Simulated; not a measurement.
# Rh3Ta, a composed functional: a self-consistent calculation at fixed positions

Program: an electronic-structure code (development build), plane waves with its own PAW datasets. The cell is strained, with displaced atoms. It was generated, and needn't be a real material.

## Input

Lengths are in Å, energies in eV and positions fractional. Keys for the starting density, mixing and convergence are left out.

```yaml
crystal:
  lattice:
    - [4.007261, -0.004062, -0.002018]
    - [-0.004062, 3.987709, -0.015837]
    - [-0.002018, -0.015837, 3.974514]
  atoms:
    - { symbol: Rh, position: [0.000695, 0.496495, 0.449661], spin: 1.0 }
    - { symbol: Rh, position: [0.495315, 0.905178, 0.429878], spin: 1.0 }
    - { symbol: Rh, position: [0.528701, 0.578399, 0.952557], spin: -1.0 }
    - { symbol: Ta, position: [0.051667, 0.005196, 0.966299] }
kpoints:
  mp_grid: { grid: [3, 3, 3], shift: [0, 0, 0] }
magnetization:
  spin_polarized: true
scf:
  occupations: { method: fermi_dirac, width: 0.0276 }
hamiltonian:
  pseudopotentials: { kind: paw }
  xc: { exchange: pbe, correlation: pbe, exx: { coeff: 0.313 } }
basis:
  ecutwfc: 420
```

## Result

- Free energy: -29144.1454 eV per cell, -7286.0364 eV per atom (its zero depends on the PAW datasets)
- Energy extrapolated to zero smearing: -29144.1454 eV per cell
- Valence electrons: 64
- k-points at the start of the run: 14
- Spin: collinear
- Total spin moment of the cell: about 0.3 μB

Electrons near each atom are the smooth valence density's integral over a sphere (radii in Å: Rh 1.40, Ta 1.40). The spheres may overlap, only waves up to 11 Å⁻¹ are summed, and the values aren't ionic charges. The spin moments are the program's own, from other spheres that don't overlap.

| Atom | Electrons | Spin moment, μB |
|---|---|---|
| Rh 1 | 16.41 | -0.08 |
| Rh 2 | 16.66 | 0.20 |
| Rh 3 | 16.64 | 0.13 |
| Ta 4 | 11.02 | 0.01 |

Long-wave Fourier components of the smooth valence density, as its integral over the cell times exp(-iG·r), in electrons:

| h k l | d, Å | Re | Im |
|---|---|---|---|
| 1 0 0 | 4.007 | -4.70 | -0.86 |
| 0 1 0 | 3.988 | -5.19 | 12.8 |
| 0 0 1 | 3.974 | -3.42 | -4.00 |
| 1 -1 0 | 2.829 | -3.42 | 7.08 |
| 0 1 -1 | 2.826 | -1.63 | 1.38 |
| 1 1 0 | 2.824 | -4.89 | -14.5 |
| 1 0 -1 | 2.823 | -4.23 | 0.80 |
| 1 0 1 | 2.820 | -4.81 | -0.40 |
| 0 1 1 | 2.804 | 0.28 | -2.23 |
| 1 -1 1 | 2.310 | 26.8 | 5.63 |
| 1 1 -1 | 2.309 | 24.0 | -9.97 |
| 1 -1 -1 | 2.300 | 23.8 | -11.5 |
| 1 1 1 | 2.295 | 23.2 | 6.08 |
| 2 0 0 | 2.004 | 22.1 | -4.03 |

This state isn't known to be the ground state.
